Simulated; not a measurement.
# F6Mo2, PBE: a self-consistent calculation at fixed positions

Program: an electronic-structure code (development build), plane waves with its own PAW datasets. The cell is strained, with displaced atoms. It was generated, and needn't be a real material.

## Input

Lengths are in Å, energies in eV and positions fractional. Keys for the starting density, mixing and convergence are left out.

```yaml
crystal:
  lattice:
    - [2.45382, -4.747782, -0.00217]
    - [2.465474, -1.734222, -4.387909]
    - [5.827828, 0.009812, -0.008657]
  atoms:
    - { symbol: F, position: [0.408883, 0.732931, 0.761994] }
    - { symbol: F, position: [0.135163, 0.332018, 0.752167] }
    - { symbol: F, position: [0.735089, 0.091317, 0.754185] }
    - { symbol: F, position: [0.64355, 0.297993, 0.219059] }
    - { symbol: F, position: [0.911481, 0.576239, 0.256128] }
    - { symbol: F, position: [0.242014, 0.912395, 0.249896] }
    - { symbol: Mo, position: [0.025387, 0.964173, 0.031138], spin: 2, spin_axis: [0.94092, -0.33862, -0.0013] }
    - { symbol: Mo, position: [0.464668, 0.53936, 0.517241], spin: 2, spin_axis: [-0.86551, -0.50089, 0.00144] }
kpoints:
  mp_grid: { grid: [4, 4, 4], shift: [0.5, 0.0, 0.5] }
magnetization:
  noncollinear: true
  spin_orbit: false
scf:
  occupations: { method: gaussian, width: 0.0125 }
hamiltonian:
  pseudopotentials: { kind: paw }
  xc: pbe
basis:
  ecutwfc: 420
```

## Result

- Free energy: -14761.9942 eV per cell, -1845.2493 eV per atom (its zero depends on the PAW datasets)
- Energy extrapolated to zero smearing: -14761.9942 eV per cell
- Valence electrons: 70
- k-points at the start of the run: 32
- Spin: spinor wavefunctions
- Total spin moment of the cell: about (0.0, 0.0, 0.0) μB

Electrons near each atom are the smooth valence density's integral over a sphere (radii in Å: F 0.96, Mo 1.40). The spheres may overlap, only waves up to 11 Å⁻¹ are summed, and the values aren't ionic charges. The spin moments are the program's own, under a smooth weight round each atom that overlaps its neighbours', so an atom can show some of a neighbour's spin and they needn't add up to the total.

| Atom | Electrons | Spin moment (x, y, z), μB |
|---|---|---|
| F 1 | 6.74 | -0.09, -0.01, 0.00 |
| F 2 | 6.72 | 0.03, 0.00, 0.00 |
| F 3 | 6.65 | -0.03, 0.00, 0.00 |
| F 4 | 6.68 | 0.02, 0.00, 0.00 |
| F 5 | 6.69 | 0.07, 0.01, 0.00 |
| F 6 | 6.76 | 0.06, 0.01, 0.00 |
| Mo 7 | 12.55 | 1.95, 0.18, 0.00 |
| Mo 8 | 12.42 | -1.96, -0.18, 0.00 |

Long-wave Fourier components of the smooth valence density, as the integral over the cell of the density times exp(-iG·r), in electrons:

| h k l | d, Å | Re | Im |
|---|---|---|---|
| 0 0 1 | 4.936 | 1.62 | -0.78 |
| 1 0 0 | 4.418 | 0.17 | -3.58 |
| 1 1 1 | 4.417 | -1.21 | -2.12 |
| 0 1 0 | 4.385 | -0.52 | 2.13 |
| 0 1 1 | 3.924 | 20.9 | -0.39 |
| 1 1 0 | 3.916 | 22.4 | -3.45 |
| 1 0 1 | 3.911 | 20.4 | -4.96 |
| 1 0 -1 | 2.897 | 9.98 | 6.27 |
| 1 1 2 | 2.894 | 12.4 | -2.48 |
| 0 1 -1 | 2.873 | 11.3 | -1.89 |
| 2 1 1 | 2.672 | 1.92 | -1.71 |
| 1 2 1 | 2.662 | -6.72 | -2.50 |
| 1 -1 0 | 2.660 | 0.56 | 0.80 |
| 0 1 2 | 2.500 | -1.47 | 3.63 |

This state isn't known to be the ground state.
